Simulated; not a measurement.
# Fe7Mo6, PBE: a self-consistent calculation at fixed positions

Program: an electronic-structure code (development build), plane waves with its own PAW datasets. The cell is strained, with displaced atoms. It was generated, and needn't be a real material.

## Input

Lengths are in Å, energies in eV and positions fractional. Keys for the starting density, mixing and convergence are left out.

```yaml
crystal:
  lattice:
    - [4.678197, -0.093929, -0.103431]
    - [-2.420444, 4.18813, -0.056717]
    - [-2.555341, 1.198408, 8.092729]
  atoms:
    - { symbol: Fe, position: [0.012711, 0.022962, 0.003546] }
    - { symbol: Fe, position: [0.5837, 0.910961, 0.775516] }
    - { symbol: Fe, position: [0.096063, 0.926275, 0.763321] }
    - { symbol: Fe, position: [0.083959, 0.375311, 0.765436] }
    - { symbol: Fe, position: [0.894354, 0.60756, 0.229921] }
    - { symbol: Fe, position: [0.89426, 0.053312, 0.235278] }
    - { symbol: Fe, position: [0.423833, 0.074329, 0.234972] }
    - { symbol: Mo, position: [0.161799, 0.816357, 0.512864] }
    - { symbol: Mo, position: [0.835287, 0.148116, 0.48218] }
    - { symbol: Mo, position: [0.344593, 0.64383, 0.051714] }
    - { symbol: Mo, position: [0.627378, 0.301238, 0.966461] }
    - { symbol: Mo, position: [0.454828, 0.547186, 0.35114] }
    - { symbol: Mo, position: [0.569752, 0.467509, 0.64726] }
kpoints:
  mp_grid: { grid: [5, 5, 3], shift: [0.0, 0.0, 0.0] }
magnetization:
  spin_polarized: false
scf:
  occupations: { method: fermi_dirac }
  lower_state_search: "off"
hamiltonian:
  pseudopotentials: { kind: paw }
  xc: pbe
basis:
  ecutwfc: 420
```

## Result

- Free energy: -61097.1030 eV per cell, -4699.7772 eV per atom (its zero depends on the PAW datasets)
- Energy extrapolated to zero smearing: -61096.8220 eV per cell
- Valence electrons: 196
- k-points at the start of the run: 38
- Spin: not polarised

Electrons near each atom are the smooth valence density's integral over a sphere (radii in Å: Fe 1.40, Mo 1.40). The spheres may overlap, only waves up to 11 Å⁻¹ are summed, and the values aren't ionic charges.

| Atom | Electrons |
|---|---|
| Fe 1 | 16.63 |
| Fe 2 | 16.62 |
| Fe 3 | 16.71 |
| Fe 4 | 16.66 |
| Fe 5 | 16.72 |
| Fe 6 | 16.93 |
| Fe 7 | 16.84 |
| Mo 8 | 13.05 |
| Mo 9 | 13.09 |
| Mo 10 | 12.97 |
| Mo 11 | 12.96 |
| Mo 12 | 13.32 |
| Mo 13 | 13.17 |

Long-wave Fourier components of the smooth valence density, as its integral over the cell times exp(-iG·r), in electrons:

| h k l | d, Å | Re | Im |
|---|---|---|---|
| 0 0 1 | 8.062 | 8.98 | -2.29 |
| 0 1 0 | 4.113 | 22.1 | 0.07 |
| 1 -1 -1 | 4.092 | 13.5 | 1.31 |
| 0 0 2 | 4.031 | -33.2 | -1.28 |
| 1 -1 0 | 3.902 | 5.57 | 2.35 |
| 1 0 0 | 3.901 | 12.4 | 2.04 |
| 1 0 -1 | 3.873 | -6.17 | -4.07 |
| 0 1 1 | 3.846 | 9.60 | -4.34 |
| 0 1 -1 | 3.505 | 7.57 | -4.28 |
| 1 -1 -2 | 3.439 | 11.4 | 1.84 |
| 1 0 1 | 3.235 | 13.0 | 0.49 |
| 1 0 -2 | 3.188 | -0.99 | -1.40 |
| 1 -1 1 | 3.125 | -5.14 | 0.91 |
| 0 1 2 | 3.059 | -1.78 | -0.21 |

This state isn't known to be the ground state.
